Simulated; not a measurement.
# Rh2EuSi2, PBE: a self-consistent calculation at fixed positions

Program: an electronic-structure code (development build), plane waves with its own PAW datasets. The cell is a known structure type with other elements put in, at an estimated volume. It was generated, and needn't be a real material.

## Input

Lengths are in Å, energies in eV and positions fractional. Keys for the starting density, mixing and convergence are left out.

```yaml
crystal:
  lattice:
    - [0.0, 4.16158681, 0.0]
    - [4.16158681, 0.0, 0.0]
    - [2.08079291, 2.08079291, -5.18901106]
  atoms:
    - { symbol: Rh, position: [0.75, 0.25, 0.5], spin: 1, spin_axis: [0.27586, 0.67129, -0.68794] }
    - { symbol: Rh, position: [0.25, 0.75, 0.5], spin: 1, spin_axis: [-0.36744, 0.15926, 0.91631] }
    - { symbol: Eu, position: [0.0, 0.0, 0.0], spin: 7, spin_axis: [0.27586, 0.67129, -0.68794] }
    - { symbol: Si, position: [0.383, 0.383, 0.234] }
    - { symbol: Si, position: [0.617, 0.617, 0.766] }
kpoints:
  mp_grid: { grid: [5, 5, 4], shift: [0.5, 0.5, 0.5] }
magnetization:
  noncollinear: true
  spin_orbit: false
scf:
  occupations: { method: fermi_dirac }
hamiltonian:
  pseudopotentials: { kind: paw }
  xc: pbe
basis:
  ecutwfc: 420
```

## Result

- Free energy: -22848.7193 eV per cell, -4569.7439 eV per atom (its zero depends on the PAW datasets)
- Energy extrapolated to zero smearing: -22848.6439 eV per cell
- Valence electrons: 59
- k-points at the start of the run: 30
- Spin: spinor wavefunctions
- Total spin moment of the cell: about (1.9, 4.6, -4.7) μB

Electrons near each atom are the smooth valence density's integral over a sphere (radii in Å: Rh 1.40, Eu 1.40, Si 1.40). The spheres may overlap, only waves up to 11 Å⁻¹ are summed, and the values aren't ionic charges. The spin moments are the program's own, under a smooth weight round each atom that overlaps its neighbours', so an atom can show some of a neighbour's spin and they needn't add up to the total.

| Atom | Electrons | Spin moment (x, y, z), μB |
|---|---|---|
| Rh 1 | 16.32 | 0.00, 0.00, 0.00 |
| Rh 2 | 16.32 | 0.00, 0.00, 0.00 |
| Eu 3 | 14.78 | 1.73, 4.20, -4.30 |
| Si 4 | 3.61 | 0.00, 0.00, 0.00 |
| Si 5 | 3.61 | 0.00, 0.00, 0.00 |

Long-wave Fourier components of the smooth valence density, as its integral over the cell times exp(-iG·r), in electrons:

| h k l | d, Å | Re | Im |
|---|---|---|---|
| 0 0 1 | 5.189 | -14.7 | 0.00 |
| 0 1 0 | 3.863 | 8.96 | 0.00 |
| 0 1 1 | 3.863 | 8.96 | 0.00 |
| 1 0 0 | 3.863 | 8.96 | 0.00 |
| 1 0 1 | 3.863 | 8.96 | 0.00 |
| 1 1 1 | 2.943 | -9.56 | 0.00 |
| 1 -1 0 | 2.943 | -9.56 | 0.00 |
| 0 1 -1 | 2.660 | 9.43 | 0.00 |
| 1 0 -1 | 2.660 | 9.43 | 0.00 |
| 0 1 2 | 2.660 | 9.43 | 0.00 |
| 1 0 2 | 2.660 | 9.43 | 0.00 |
| 0 0 2 | 2.595 | 25.6 | 0.00 |
| 1 1 0 | 2.560 | 26.7 | 0.00 |
| 1 -1 1 | 2.560 | 26.7 | 0.00 |

This state isn't known to be the ground state.
